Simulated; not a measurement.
# Co12B6Tb, a composed functional: a self-consistent calculation at fixed positions

Program: an electronic-structure code (development build), plane waves with its own PAW datasets. The system is an isolated atom, molecule or cluster in a periodic box.

## Input

Lengths are in Å, energies in eV and positions fractional. Keys for the starting density, mixing and convergence are left out.

```yaml
crystal:
  lattice:
    - [13.060106, 0.0, 0.0]
    - [0.0, 13.18903, 0.0]
    - [0.0, 0.0, 13.470401]
  atoms:
    - { symbol: Co, position: [0.309991479, 0.600634186, 0.514055391] }
    - { symbol: Co, position: [0.432540041, 0.637891465, 0.649020561] }
    - { symbol: B, position: [0.346813569, 0.56473418, 0.371126215] }
    - { symbol: B, position: [0.429152346, 0.704151428, 0.514959722] }
    - { symbol: Co, position: [0.467098061, 0.667092465, 0.365986498] }
    - { symbol: Co, position: [0.58650633, 0.704774871, 0.503331167] }
    - { symbol: Co, position: [0.298139473, 0.436338114, 0.438610476] }
    - { symbol: Co, position: [0.416003372, 0.300826025, 0.493811431] }
    - { symbol: B, position: [0.418236184, 0.362919152, 0.361333464] }
    - { symbol: Co, position: [0.455338512, 0.499814314, 0.289058442] }
    - { symbol: Co, position: [0.576662237, 0.361561919, 0.349391485] }
    - { symbol: B, position: [0.591459508, 0.637463795, 0.642385537] }
    - { symbol: Co, position: [0.547615375, 0.502701443, 0.710941558] }
    - { symbol: Co, position: [0.540392063, 0.334713274, 0.631362613] }
    - { symbol: Tb, position: [0.498523133, 0.502405848, 0.502386957] }
    - { symbol: B, position: [0.575958971, 0.295225129, 0.488984426] }
    - { symbol: B, position: [0.661427076, 0.429928819, 0.633351254] }
    - { symbol: Co, position: [0.701860527, 0.567662244, 0.564015842] }
    - { symbol: Co, position: [0.691307548, 0.395605051, 0.485032662] }
kpoints:
  mp_grid: { grid: [1, 1, 1], shift: [0.0, 0.0, 0.0] }
magnetization:
  spin_polarized: false
scf:
  occupations: { method: fermi_dirac }
  lower_state_search: "off"
hamiltonian:
  pseudopotentials: { kind: paw }
  xc: { exchange: { slater: 0.11, pbe: 0.89 }, correlation: vwn5 }
total_charge: 1
basis:
  ecutwfc: 420
```

## Result

- Free energy: -72654.4990 eV per cell, -3823.9210 eV per atom (its zero depends on the PAW datasets)
- Energy extrapolated to zero smearing: -72653.2546 eV per cell
- Valence electrons: 240
- k-points at the start of the run: 1
- Spin: not polarised

Electrons near each atom are the smooth valence density's integral over a sphere (radii in Å: Co 1.39, B 1.15, Tb 1.40). The spheres may overlap, only waves up to 11 Å⁻¹ are summed, and the values aren't ionic charges.

| Atom | Electrons |
|---|---|
| Co 1 | 16.61 |
| Co 2 | 16.61 |
| B 3 | 2.80 |
| B 4 | 2.71 |
| Co 5 | 16.52 |
| Co 6 | 16.54 |
| Co 7 | 16.56 |
| Co 8 | 16.62 |
| B 9 | 2.73 |
| Co 10 | 16.57 |
| Co 11 | 16.53 |
| B 12 | 2.71 |
| Co 13 | 16.55 |
| Co 14 | 16.61 |
| Tb 15 | 16.98 |
| B 16 | 2.72 |
| B 17 | 2.69 |
| Co 18 | 16.55 |
| Co 19 | 16.60 |

Long-wave Fourier components of the smooth valence density, as its integral over the cell times exp(-iG·r), in electrons:

| h k l | d, Å | Re | Im |
|---|---|---|---|
| 0 0 1 | 13.470 | -179 | 0.04 |
| 0 1 0 | 13.189 | -167 | 0.76 |
| 1 0 0 | 13.060 | -176 | 2.34 |
| 0 1 1 | 9.424 | 111 | -0.74 |
| 0 1 -1 | 9.424 | 129 | -0.06 |
| 1 0 1 | 9.377 | 105 | -1.11 |
| 1 0 -1 | 9.377 | 142 | -1.32 |
| 1 1 0 | 9.280 | 127 | -1.78 |
| 1 -1 0 | 9.280 | 109 | 0.45 |
| 1 1 1 | 7.642 | -60.4 | 0.35 |
| 1 1 -1 | 7.642 | -102 | 0.69 |
| 1 -1 1 | 7.642 | -59.4 | -0.16 |
| 1 -1 -1 | 7.642 | -87.7 | -1.30 |
| 0 0 2 | 6.735 | 65.1 | -0.36 |

This state isn't known to be the ground state.
